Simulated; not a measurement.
# In4Lu12N4, revPBE: a self-consistent calculation at fixed positions

Program: an electronic-structure code (development build), plane waves with its own PAW datasets. The cell is disordered. It was generated, and needn't be a real material.

## Input

Lengths are in Å, energies in eV and positions fractional. Keys for the starting density, mixing and convergence are left out.

```yaml
crystal:
  lattice:
    - [7.543487, 0.950468, 0.833979]
    - [-2.643458, 7.158862, -0.628009]
    - [-1.064851, 0.149467, 7.454272]
  atoms:
    - { symbol: In, position: [0.530319, 0.050311, 0.775562] }
    - { symbol: In, position: [0.100555, 0.185364, 0.626206] }
    - { symbol: In, position: [0.283082, 0.17913, 0.914935] }
    - { symbol: In, position: [0.254632, 0.428586, 0.41614] }
    - { symbol: Lu, position: [0.175566, 0.822561, 0.022408] }
    - { symbol: Lu, position: [0.82905, 0.689824, 0.217078] }
    - { symbol: Lu, position: [0.936436, 0.513453, 0.81668] }
    - { symbol: Lu, position: [0.879742, 0.373104, 0.434544] }
    - { symbol: Lu, position: [0.388007, 0.5182, 0.080381] }
    - { symbol: Lu, position: [0.175926, 0.749698, 0.548257] }
    - { symbol: Lu, position: [0.401587, 0.116333, 0.430632] }
    - { symbol: Lu, position: [0.879861, 0.005162, 0.894841] }
    - { symbol: Lu, position: [0.677113, 0.304721, 0.074934] }
    - { symbol: Lu, position: [0.769842, 0.96623, 0.4978] }
    - { symbol: Lu, position: [0.555658, 0.475855, 0.650673] }
    - { symbol: Lu, position: [0.560695, 0.913475, 0.142254] }
    - { symbol: "N", position: [0.065389, 0.414578, 0.100108] }
    - { symbol: "N", position: [0.311836, 0.643306, 0.80672] }
    - { symbol: "N", position: [0.531006, 0.767346, 0.76517] }
    - { symbol: "N", position: [0.785012, 0.218019, 0.703213] }
kpoints:
  mp_grid: { grid: [3, 3, 3], shift: [0.5, 0.5, 0.5] }
magnetization:
  spin_polarized: false
scf:
  occupations: { method: fermi_dirac }
  lower_state_search: "off"
hamiltonian:
  pseudopotentials: { kind: paw }
  xc: revpbe
basis:
  ecutwfc: 420
```

## Result

- Free energy: -200839.8132 eV per cell, -10041.9907 eV per atom (its zero depends on the PAW datasets)
- Energy extrapolated to zero smearing: -200839.5387 eV per cell
- Valence electrons: 372
- k-points at the start of the run: 14
- Spin: not polarised

Electrons near each atom are the smooth valence density's integral over a sphere (radii in Å: In 1.40, Lu 1.40, N 1.02). The spheres may overlap, only waves up to 11 Å⁻¹ are summed, and the values aren't ionic charges.

| Atom | Electrons |
|---|---|
| In 1 | 12.00 |
| In 2 | 11.92 |
| In 3 | 11.85 |
| In 4 | 11.86 |
| Lu 5 | 23.07 |
| Lu 6 | 23.02 |
| Lu 7 | 23.00 |
| Lu 8 | 23.13 |
| Lu 9 | 23.05 |
| Lu 10 | 22.90 |
| Lu 11 | 23.05 |
| Lu 12 | 23.03 |
| Lu 13 | 23.07 |
| Lu 14 | 23.03 |
| Lu 15 | 22.90 |
| Lu 16 | 23.17 |
| N 17 | 4.50 |
| N 18 | 4.67 |
| N 19 | 4.62 |
| N 20 | 4.79 |

Long-wave Fourier components of the smooth valence density, as its integral over the cell times exp(-iG·r), in electrons:

| h k l | d, Å | Re | Im |
|---|---|---|---|
| 0 0 1 | 7.527 | 8.02 | 6.65 |
| 0 1 0 | 7.444 | -3.78 | 0.12 |
| 1 0 0 | 7.434 | -6.05 | 23.1 |
| 1 -1 0 | 6.009 | -33.2 | -10.5 |
| 1 0 -1 | 5.379 | -17.7 | -18.2 |
| 0 1 -1 | 5.350 | -14.1 | 19.7 |
| 0 1 1 | 5.238 | 13.5 | 23.6 |
| 1 0 1 | 5.203 | -0.61 | 20.9 |
| 1 1 0 | 4.736 | 7.26 | 26.8 |
| 1 -1 -1 | 4.718 | 6.92 | -5.91 |
| 1 -1 1 | 4.674 | -0.37 | 2.25 |
| 1 1 -1 | 4.072 | 16.0 | -26.7 |
| 1 1 1 | 3.947 | 30.7 | 38.2 |
| 0 0 2 | 3.763 | 56.1 | -23.7 |

This state isn't known to be the ground state.
